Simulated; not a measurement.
# Se6Lu4, r2SCAN: a self-consistent calculation at fixed positions

Program: an electronic-structure code (development build), plane waves with its own PAW datasets. The cell is a known structure type with other elements put in, then strained and with its atoms displaced. It was generated, and needn't be a real material.

## Input

Lengths are in Å, energies in eV and positions fractional. Keys for the starting density, mixing and convergence are left out.

```yaml
crystal:
  lattice:
    - [3.299424, -2.193606, -5.745403]
    - [-3.237816, 6.160947, 0.004849]
    - [4.125735, 2.193437, 5.665302]
  atoms:
    - { symbol: Se, position: [0.460486, 0.936273, 0.740544] }
    - { symbol: Se, position: [0.760542, 0.557537, 0.738117] }
    - { symbol: Se, position: [0.21323, 0.205329, 0.78992] }
    - { symbol: Se, position: [0.437972, 0.992732, 0.244337] }
    - { symbol: Se, position: [0.217661, 0.476467, 0.282273] }
    - { symbol: Se, position: [0.809647, 0.759631, 0.260612] }
    - { symbol: Lu, position: [0.713444, 0.343108, 0.069562] }
    - { symbol: Lu, position: [0.29463, 0.157324, 0.440679] }
    - { symbol: Lu, position: [0.267675, 0.63894, 0.934473] }
    - { symbol: Lu, position: [0.667252, 0.827733, 0.536927] }
kpoints:
  mp_grid: { grid: [4, 3, 3], shift: [0.0, 0.5, 0.5] }
magnetization:
  spin_polarized: false
scf:
  occupations: { method: fermi_dirac }
  lower_state_search: "off"
hamiltonian:
  pseudopotentials: { kind: paw }
  xc: r2scan
basis:
  ecutwfc: 500
```

## Result

- Free energy: -91862.4220 eV per cell, -9186.2422 eV per atom (its zero depends on the PAW datasets)
- Energy extrapolated to zero smearing: -91862.4220 eV per cell
- Valence electrons: 196
- k-points at the start of the run: 19
- Spin: not polarised

Electrons near each atom are the smooth valence density's integral over a sphere (radii in Å: Se 1.40, Lu 1.40). The spheres may overlap, only waves up to 11 Å⁻¹ are summed, and the values aren't ionic charges.

| Atom | Electrons |
|---|---|
| Se 1 | 15.25 |
| Se 2 | 15.27 |
| Se 3 | 15.17 |
| Se 4 | 15.32 |
| Se 5 | 15.39 |
| Se 6 | 15.20 |
| Lu 7 | 22.75 |
| Lu 8 | 22.88 |
| Lu 9 | 22.76 |
| Lu 10 | 23.03 |

Long-wave Fourier components of the smooth valence density, as its integral over the cell times exp(-iG·r), in electrons:

| h k l | d, Å | Re | Im |
|---|---|---|---|
| 0 0 1 | 6.216 | -3.60 | -3.63 |
| 0 1 0 | 5.762 | 1.03 | 9.38 |
| 1 -1 0 | 5.751 | -0.41 | -5.41 |
| 1 0 -1 | 5.720 | 7.07 | 1.62 |
| 1 0 0 | 5.120 | -38.1 | -11.5 |
| 1 -1 -1 | 5.051 | -41.4 | -6.64 |
| 0 1 -1 | 5.034 | -29.6 | -7.21 |
| 0 1 1 | 3.713 | -44.0 | -6.77 |
| 1 -1 1 | 3.700 | -48.4 | -1.83 |
| 1 0 -2 | 3.658 | -61.0 | -1.27 |
| 2 -1 -1 | 3.489 | 41.7 | 5.35 |
| 1 1 -1 | 3.489 | 37.8 | 4.14 |
| 1 -2 0 | 3.480 | 44.3 | -0.92 |
| 1 0 1 | 3.203 | 9.96 | -4.64 |

This state isn't known to be the ground state.
